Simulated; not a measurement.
# Nb6Rb2, r2SCAN: a self-consistent calculation at fixed positions

Program: an electronic-structure code (development build), plane waves with its own PAW datasets. The cell is a known structure type with other elements put in, at an estimated volume. It was generated, and needn't be a real material.

## Input

Lengths are in Å, energies in eV and positions fractional. Keys for the starting density, mixing and convergence are left out.

```yaml
crystal:
  lattice:
    - [5.665075, 0.0, 0.0]
    - [0.0, 5.665075, 0.0]
    - [0.0, 0.0, 5.665075]
  atoms:
    - { symbol: Nb, position: [0.25, 0.0, 0.5] }
    - { symbol: Nb, position: [0.5, 0.75, 0.0] }
    - { symbol: Nb, position: [0.75, 0.0, 0.5] }
    - { symbol: Nb, position: [0.5, 0.25, 0.0] }
    - { symbol: Nb, position: [0.0, 0.5, 0.75] }
    - { symbol: Nb, position: [0.0, 0.5, 0.25] }
    - { symbol: Rb, position: [0.0, 0.0, 0.0] }
    - { symbol: Rb, position: [0.5, 0.5, 0.5] }
kpoints:
  mp_grid: { grid: [3, 3, 3], shift: [0.0, 0.0, 0.0] }
magnetization:
  spin_polarized: false
scf:
  occupations: { method: fermi_dirac }
  lower_state_search: "off"
hamiltonian:
  pseudopotentials: { kind: paw }
  xc: r2scan
basis:
  ecutwfc: 500
```

## Result

- Free energy: -33924.2584 eV per cell, -4240.5323 eV per atom (its zero depends on the PAW datasets)
- Energy extrapolated to zero smearing: -33924.0523 eV per cell
- Valence electrons: 96
- k-points at the start of the run: 4
- Spin: not polarised

Electrons near each atom are the smooth valence density's integral over a sphere (radii in Å: Nb 1.40, Rb 1.40). The spheres may overlap, only waves up to 11 Å⁻¹ are summed, and the values aren't ionic charges.

| Atom | Electrons |
|---|---|
| Nb 1 | 11.16 |
| Nb 2 | 11.16 |
| Nb 3 | 11.16 |
| Nb 4 | 11.16 |
| Nb 5 | 11.16 |
| Nb 6 | 11.16 |
| Rb 7 | 7.73 |
| Rb 8 | 7.73 |

Long-wave Fourier components of the smooth valence density, as its integral over the cell times exp(-iG·r), in electrons:

| h k l | d, Å | Re | Im |
|---|---|---|---|
| 0 1 1 | 4.006 | -6.53 | 0.00 |
| 0 1 -1 | 4.006 | -6.53 | 0.00 |
| 1 0 1 | 4.006 | -6.53 | 0.00 |
| 1 0 -1 | 4.006 | -6.53 | 0.00 |
| 1 1 0 | 4.006 | -6.53 | 0.00 |
| 1 -1 0 | 4.006 | -6.53 | 0.00 |
| 0 0 2 | 2.833 | 20.3 | 0.00 |
| 0 2 0 | 2.833 | 20.3 | 0.00 |
| 2 0 0 | 2.833 | 20.3 | 0.00 |
| 0 1 2 | 2.534 | 21.5 | 0.00 |
| 0 1 -2 | 2.534 | 21.5 | 0.00 |
| 0 2 1 | 2.534 | -21.5 | 0.00 |
| 0 2 -1 | 2.534 | -21.5 | 0.00 |
| 1 0 2 | 2.534 | -21.5 | 0.00 |

This state isn't known to be the ground state.
